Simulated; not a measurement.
# S2O8Cu2, PBEsol: a self-consistent calculation at fixed positions

Program: an electronic-structure code (development build), plane waves with its own PAW datasets. The cell is a known structure type with other elements put in, at an estimated volume. It was generated, and needn't be a real material.

## Input

Lengths are in Å, energies in eV and positions fractional. Keys for the starting density, mixing and convergence are left out.

```yaml
crystal:
  lattice:
    - [8.76744064, 0.0, 0.0]
    - [0.0, 6.77530017, 0.0]
    - [-0.53543024, 0.0, 4.77345203]
  atoms:
    - { symbol: S, position: [0.32, 0.25, 0.98] }
    - { symbol: S, position: [0.68, 0.75, 0.02] }
    - { symbol: O, position: [0.38, 0.25, 0.71] }
    - { symbol: O, position: [0.62, 0.75, 0.29] }
    - { symbol: Cu, position: [0.0, 0.0, 0.0], spin: 1.0 }
    - { symbol: Cu, position: [0.0, 0.5, 0.0], spin: -1.0 }
    - { symbol: O, position: [0.15, 0.25, 0.92] }
    - { symbol: O, position: [0.85, 0.75, 0.08] }
    - { symbol: O, position: [0.38, 0.07, 0.12] }
    - { symbol: O, position: [0.62, 0.57, 0.88] }
    - { symbol: O, position: [0.62, 0.93, 0.88] }
    - { symbol: O, position: [0.38, 0.43, 0.12] }
kpoints:
  mp_grid: { grid: [2, 3, 4], shift: [0.0, 0.5, 0.5] }
magnetization:
  spin_polarized: true
scf:
  occupations: { method: gaussian, width: 0.2126 }
hamiltonian:
  pseudopotentials: { kind: paw }
  xc: pbesol
basis:
  ecutwfc: 420
```

## Result

- Free energy: -19419.2055 eV per cell, -1618.2671 eV per atom (its zero depends on the PAW datasets)
- Energy extrapolated to zero smearing: -19419.1700 eV per cell
- Valence electrons: 98
- k-points at the start of the run: 12
- Spin: collinear
- Total spin moment of the cell: about -1.9 μB

Electrons near each atom are the smooth valence density's integral over a sphere (radii in Å: S 1.32, O 0.95, Cu 1.40). The spheres may overlap, only waves up to 11 Å⁻¹ are summed, and the values aren't ionic charges. The spin moments are the program's own, from other spheres that don't overlap.

| Atom | Electrons | Spin moment, μB |
|---|---|---|
| S 1 | 10.42 | 0.01 |
| S 2 | 10.42 | 0.01 |
| O 3 | 5.81 | -0.28 |
| O 4 | 5.81 | -0.28 |
| Cu 5 | 17.93 | -0.01 |
| Cu 6 | 17.93 | -0.01 |
| O 7 | 5.88 | 0.00 |
| O 8 | 5.88 | 0.00 |
| O 9 | 5.81 | -0.21 |
| O 10 | 5.81 | -0.21 |
| O 11 | 5.81 | -0.21 |
| O 12 | 5.81 | -0.21 |

Long-wave Fourier components of the smooth valence density, as its integral over the cell times exp(-iG·r), in electrons:

| h k l | d, Å | Re | Im |
|---|---|---|---|
| 1 0 0 | 8.713 | 12.9 | 0.00 |
| 1 1 0 | 5.348 | -30.5 | 0.00 |
| 1 -1 0 | 5.348 | 30.5 | 0.00 |
| 0 0 1 | 4.774 | 63.5 | 0.00 |
| 1 0 -1 | 4.398 | 24.1 | 0.00 |
| 2 0 0 | 4.356 | 26.9 | 0.00 |
| 1 0 1 | 4.003 | 27.5 | 0.00 |
| 0 1 1 | 3.902 | 9.60 | 0.00 |
| 0 1 -1 | 3.902 | -9.60 | 0.00 |
| 1 1 -1 | 3.689 | -14.6 | 0.00 |
| 1 -1 -1 | 3.689 | 14.6 | 0.00 |
| 2 1 0 | 3.664 | 13.2 | 0.00 |
| 2 -1 0 | 3.664 | -13.2 | 0.00 |
| 1 1 1 | 3.446 | -14.4 | 0.00 |

This state isn't known to be the ground state.
